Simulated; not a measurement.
# OBi2F2Ca2, r2SCAN: a self-consistent calculation at fixed positions

Program: an electronic-structure code (development build), plane waves with its own PAW datasets. The cell is a crystal's, with a point defect. It was generated, and needn't be a real material.

## Input

Lengths are in Å, energies in eV and positions fractional. Keys for the starting density, mixing and convergence are left out.

```yaml
crystal:
  lattice:
    - [2.722832, 2.657132, 0.042422]
    - [2.692518, -2.626818, -0.065939]
    - [0.059626, -0.274744, -13.869558]
  atoms:
    - { symbol: O, position: [0.728423, 0.75625, 0.988943] }
    - { symbol: Bi, position: [0.265465, 0.769873, 0.903528] }
    - { symbol: Bi, position: [0.756529, 0.264168, 0.09453] }
    - { symbol: F, position: [0.261033, 0.232662, 0.508327] }
    - { symbol: F, position: [0.746771, 0.752853, 0.499526] }
    - { symbol: Ca, position: [0.266348, 0.731625, 0.60372] }
    - { symbol: Ca, position: [0.7417, 0.234771, 0.402056] }
kpoints:
  mp_grid: { grid: [5, 5, 2], shift: [0.0, 0.5, 0.0] }
magnetization:
  spin_polarized: false
scf:
  occupations: { method: fermi_dirac, width: 0.1115 }
  lower_state_search: "off"
hamiltonian:
  pseudopotentials: { kind: paw }
  xc: r2scan
total_charge: 1
basis:
  ecutwfc: 500
```

## Result

- Free energy: -30663.0714 eV per cell, -4380.4388 eV per atom (its zero depends on the PAW datasets)
- Energy extrapolated to zero smearing: -30663.0228 eV per cell
- Valence electrons: 69
- k-points at the start of the run: 26
- Spin: not polarised

Electrons near each atom are the smooth valence density's integral over a sphere (radii in Å: O 0.95, Bi 1.40, F 0.96, Ca 1.40). The spheres may overlap, only waves up to 11 Å⁻¹ are summed, and the values aren't ionic charges.

| Atom | Electrons |
|---|---|
| O 1 | 5.65 |
| Bi 2 | 12.68 |
| Bi 3 | 12.54 |
| F 4 | 6.75 |
| F 5 | 6.75 |
| Ca 6 | 8.33 |
| Ca 7 | 8.32 |

Long-wave Fourier components of the smooth valence density, as its integral over the cell times exp(-iG·r), in electrons:

| h k l | d, Å | Re | Im |
|---|---|---|---|
| 0 0 1 | 13.861 | 0.53 | 1.17 |
| 0 0 2 | 6.930 | 33.4 | 0.06 |
| 0 0 3 | 4.620 | -8.04 | 1.76 |
| 1 0 0 | 3.803 | -2.76 | 4.78 |
| 0 1 0 | 3.759 | 1.17 | 4.79 |
| 1 0 -1 | 3.689 | -17.9 | 5.62 |
| 0 1 1 | 3.660 | -18.2 | 5.14 |
| 1 0 1 | 3.646 | 18.3 | 3.59 |
| 0 1 -1 | 3.596 | 17.5 | 4.33 |
| 0 0 4 | 3.465 | -6.76 | 0.56 |
| 1 0 -2 | 3.366 | -5.06 | 6.16 |
| 0 1 2 | 3.354 | -4.94 | 6.95 |
| 1 0 2 | 3.302 | 1.80 | 4.45 |
| 0 1 -2 | 3.257 | 6.80 | 1.18 |

This state isn't known to be the ground state.
